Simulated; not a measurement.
# GdPb2O4I, a composed functional: a self-consistent calculation at fixed positions

Program: an electronic-structure code (development build), plane waves with its own PAW datasets. The cell is a known structure type with other elements put in, at an estimated volume. It was generated, and needn't be a real material.

## Input

Lengths are in Å, energies in eV and positions fractional. Keys for the starting density, mixing and convergence are left out.

```yaml
crystal:
  lattice:
    - [3.963704, 0.0, 0.0]
    - [0.0, 3.963704, 0.0]
    - [0.0, 0.0, 9.670722]
  atoms:
    - { symbol: Gd, position: [0.0, 0.0, 0.0] }
    - { symbol: Pb, position: [0.5, 0.5, 0.7396] }
    - { symbol: Pb, position: [0.5, 0.5, 0.2604] }
    - { symbol: O, position: [0.5, 0.0, 0.856] }
    - { symbol: O, position: [0.0, 0.5, 0.856] }
    - { symbol: O, position: [0.5, 0.0, 0.144] }
    - { symbol: O, position: [0.0, 0.5, 0.144] }
    - { symbol: I, position: [0.0, 0.0, 0.5] }
kpoints:
  mp_grid: { grid: [5, 5, 2], shift: [0.0, 0.0, 0.0] }
magnetization:
  spin_polarized: false
scf:
  occupations: { method: gaussian, width: 0.2021 }
  lower_state_search: standard
hamiltonian:
  pseudopotentials: { kind: paw }
  xc: { exchange: r2scan, correlation: pbe }
basis:
  ecutwfc: 500
```

## Result

- Free energy: -42980.6216 eV per cell, -5372.5777 eV per atom (its zero depends on the PAW datasets)
- Energy extrapolated to zero smearing: -42980.5502 eV per cell
- Valence electrons: 87
- k-points at the start of the run: 26 (the crystal's symmetry wasn't imposed)
- Spin: not polarised

Electrons near each atom are the smooth valence density's integral over a sphere (radii in Å: Gd 1.40, Pb 1.40, O 0.95, I 1.40). The spheres may overlap, only waves up to 11 Å⁻¹ are summed, and the values aren't ionic charges.

| Atom | Electrons |
|---|---|
| Gd 1 | 15.66 |
| Pb 2 | 11.89 |
| Pb 3 | 11.89 |
| O 4 | 5.67 |
| O 5 | 5.66 |
| O 6 | 5.67 |
| O 7 | 5.66 |
| I 8 | 15.07 |

Long-wave Fourier components of the smooth valence density, as its integral over the cell times exp(-iG·r), in electrons:

| h k l | d, Å | Re | Im |
|---|---|---|---|
| 0 0 1 | 9.671 | 13.6 | 0.00 |
| 0 0 2 | 4.835 | 1.57 | 0.00 |
| 0 1 0 | 3.964 | 6.36 | 0.00 |
| 1 0 0 | 3.964 | 6.34 | 0.00 |
| 0 1 1 | 3.668 | 1.59 | 0.00 |
| 0 1 -1 | 3.668 | 1.59 | 0.00 |
| 1 0 1 | 3.668 | 1.58 | 0.00 |
| 1 0 -1 | 3.668 | 1.58 | 0.00 |
| 0 0 3 | 3.224 | -13.7 | 0.00 |
| 0 1 2 | 3.065 | 36.0 | 0.00 |
| 0 1 -2 | 3.065 | 36.0 | 0.00 |
| 1 0 2 | 3.065 | 36.0 | 0.00 |
| 1 0 -2 | 3.065 | 36.0 | 0.00 |
| 1 1 0 | 2.803 | 15.8 | 0.00 |

This state isn't known to be the ground state.
